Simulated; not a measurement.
# Zr4PbYb, r2SCAN: a self-consistent calculation at fixed positions

Program: an electronic-structure code (development build), plane waves with its own PAW datasets. The cell is a known structure type with other elements put in, at an estimated volume. It was generated, and needn't be a real material.

## Input

Lengths are in Å, energies in eV and positions fractional. Keys for the starting density, mixing and convergence are left out.

```yaml
crystal:
  lattice:
    - [0.0, 3.889892, 3.889892]
    - [3.889892, 0.0, 3.889892]
    - [3.889892, 3.889892, 0.0]
  atoms:
    - { symbol: Zr, position: [0.37413, 0.37413, 0.37413] }
    - { symbol: Zr, position: [0.87761, 0.37413, 0.37413] }
    - { symbol: Zr, position: [0.37413, 0.37413, 0.87761] }
    - { symbol: Zr, position: [0.37413, 0.87761, 0.37413] }
    - { symbol: Pb, position: [0.0, 0.0, 0.0] }
    - { symbol: Yb, position: [0.75, 0.75, 0.75] }
kpoints:
  mp_grid: { grid: [4, 4, 4], shift: [0.0, 0.0, 0.0] }
magnetization:
  spin_polarized: false
scf:
  occupations: { method: methfessel_paxton, width: 0.292 }
  lower_state_search: standard
hamiltonian:
  pseudopotentials: { kind: paw }
  xc: r2scan
basis:
  ecutwfc: 500
```

## Result

- Free energy: -42503.4231 eV per cell, -7083.9038 eV per atom (its zero depends on the PAW datasets)
- Energy extrapolated to zero smearing: -42503.4598 eV per cell
- Valence electrons: 86
- k-points at the start of the run: 8
- Spin: not polarised

Electrons near each atom are the smooth valence density's integral over a sphere (radii in Å: Zr 1.40, Pb 1.40, Yb 1.40). The spheres may overlap, only waves up to 11 Å⁻¹ are summed, and the values aren't ionic charges.

| Atom | Electrons |
|---|---|
| Zr 1 | 10.65 |
| Zr 2 | 10.65 |
| Zr 3 | 10.65 |
| Zr 4 | 10.65 |
| Pb 5 | 12.26 |
| Yb 6 | 22.29 |

Long-wave Fourier components of the smooth valence density, as its integral over the cell times exp(-iG·r), in electrons:

| h k l | d, Å | Re | Im |
|---|---|---|---|
| 0 1 0 | 4.492 | -1.67 | 7.50 |
| 1 0 0 | 4.492 | -1.67 | 7.50 |
| 0 0 1 | 4.492 | -1.67 | 7.50 |
| 1 1 1 | 4.492 | -1.67 | -7.50 |
| 0 1 1 | 3.890 | -9.66 | 0.00 |
| 1 0 1 | 3.890 | -9.66 | 0.00 |
| 1 1 0 | 3.890 | -9.66 | 0.00 |
| 1 -1 0 | 2.751 | 22.5 | 0.00 |
| 0 1 -1 | 2.751 | 22.5 | 0.00 |
| 1 0 -1 | 2.751 | 22.5 | 0.00 |
| 1 1 2 | 2.751 | 22.5 | 0.00 |
| 1 2 1 | 2.751 | 22.5 | 0.00 |
| 2 1 1 | 2.751 | 22.5 | 0.00 |
| 1 -1 1 | 2.346 | 11.5 | 19.7 |

This state isn't known to be the ground state.
